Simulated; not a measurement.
# H4I6O2K2, a composed functional: a self-consistent calculation at fixed positions

Program: an electronic-structure code (development build), plane waves with its own PAW datasets. The cell is a known structure type with other elements put in, at an estimated volume, with no exact symmetry. It was generated, and needn't be a real material.

## Input

Lengths are in Å, energies in eV and positions fractional. Keys for the starting density, mixing and convergence are left out.

```yaml
crystal:
  lattice:
    - [4.67849166, 0.0083982, -0.03491934]
    - [0.01822662, 10.29463626, -0.09838289]
    - [0.25448929, -0.08409066, 8.58920965]
  atoms:
    - { symbol: H, position: [0.39826, 0.797383, 0.380818] }
    - { symbol: H, position: [0.872001, 0.199388, 0.873792] }
    - { symbol: H, position: [0.348502, 0.651567, 0.335118] }
    - { symbol: H, position: [0.876382, 0.353285, 0.839094] }
    - { symbol: I, position: [0.391208, 0.036026, 0.000778] }
    - { symbol: I, position: [0.897987, 0.975601, 0.499851] }
    - { symbol: O, position: [0.395164, 0.724927, 0.298752] }
    - { symbol: O, position: [0.912048, 0.268113, 0.795295] }
    - { symbol: I, position: [0.918489, 0.443401, 0.407541] }
    - { symbol: I, position: [0.419913, 0.552537, 0.907903] }
    - { symbol: K, position: [0.907641, 0.759933, 0.118034] }
    - { symbol: K, position: [0.381829, 0.232538, 0.619782] }
    - { symbol: I, position: [0.164838, 0.249173, 0.200841] }
    - { symbol: I, position: [0.671242, 0.756162, 0.704844] }
kpoints:
  mp_grid: { grid: [4, 2, 2], shift: [0.0, 0.0, 0.5] }
magnetization:
  spin_polarized: false
scf:
  occupations: { method: fermi_dirac, width: 0.0481 }
  lower_state_search: "off"
hamiltonian:
  pseudopotentials: { kind: paw }
  xc: { exchange: b88, correlation: lda }
basis:
  ecutwfc: 420
```

## Result

- Free energy: -49925.8229 eV per cell, -3566.1302 eV per atom (its zero depends on the PAW datasets)
- Energy extrapolated to zero smearing: -49925.8229 eV per cell
- Valence electrons: 136
- k-points at the start of the run: 8
- Spin: not polarised

Electrons near each atom are the smooth valence density's integral over a sphere (radii in Å: H 0.66, I 1.40, O 0.95, K 1.40). The spheres may overlap, only waves up to 11 Å⁻¹ are summed, and the values aren't ionic charges.

| Atom | Electrons |
|---|---|
| H 1 | 0.92 |
| H 2 | 0.96 |
| H 3 | 1.42 |
| H 4 | 1.07 |
| I 5 | 15.11 |
| I 6 | 15.09 |
| O 7 | 6.08 |
| O 8 | 5.98 |
| I 9 | 15.12 |
| I 10 | 15.09 |
| K 11 | 7.81 |
| K 12 | 7.82 |
| I 13 | 15.04 |
| I 14 | 15.00 |

Long-wave Fourier components of the smooth valence density, as its integral over the cell times exp(-iG·r), in electrons:

| h k l | d, Å | Re | Im |
|---|---|---|---|
| 0 1 0 | 10.293 | 1.33 | -1.55 |
| 0 0 1 | 8.590 | 0.32 | 0.11 |
| 0 1 -1 | 6.659 | 10.2 | -0.76 |
| 0 1 1 | 6.533 | -11.4 | 0.94 |
| 0 2 0 | 5.147 | -6.35 | -1.56 |
| 1 0 0 | 4.677 | 1.76 | -1.42 |
| 0 2 -1 | 4.453 | -6.89 | -21.3 |
| 0 2 1 | 4.378 | 5.48 | -21.2 |
| 0 0 2 | 4.295 | 6.37 | 4.72 |
| 1 1 0 | 4.265 | -20.9 | -16.5 |
| 1 -1 0 | 4.252 | 21.5 | 16.5 |
| 1 0 1 | 4.147 | -40.0 | -44.7 |
| 1 0 -1 | 4.070 | -7.87 | -2.76 |
| 0 1 -2 | 3.991 | 16.6 | 22.9 |

This state isn't known to be the ground state.
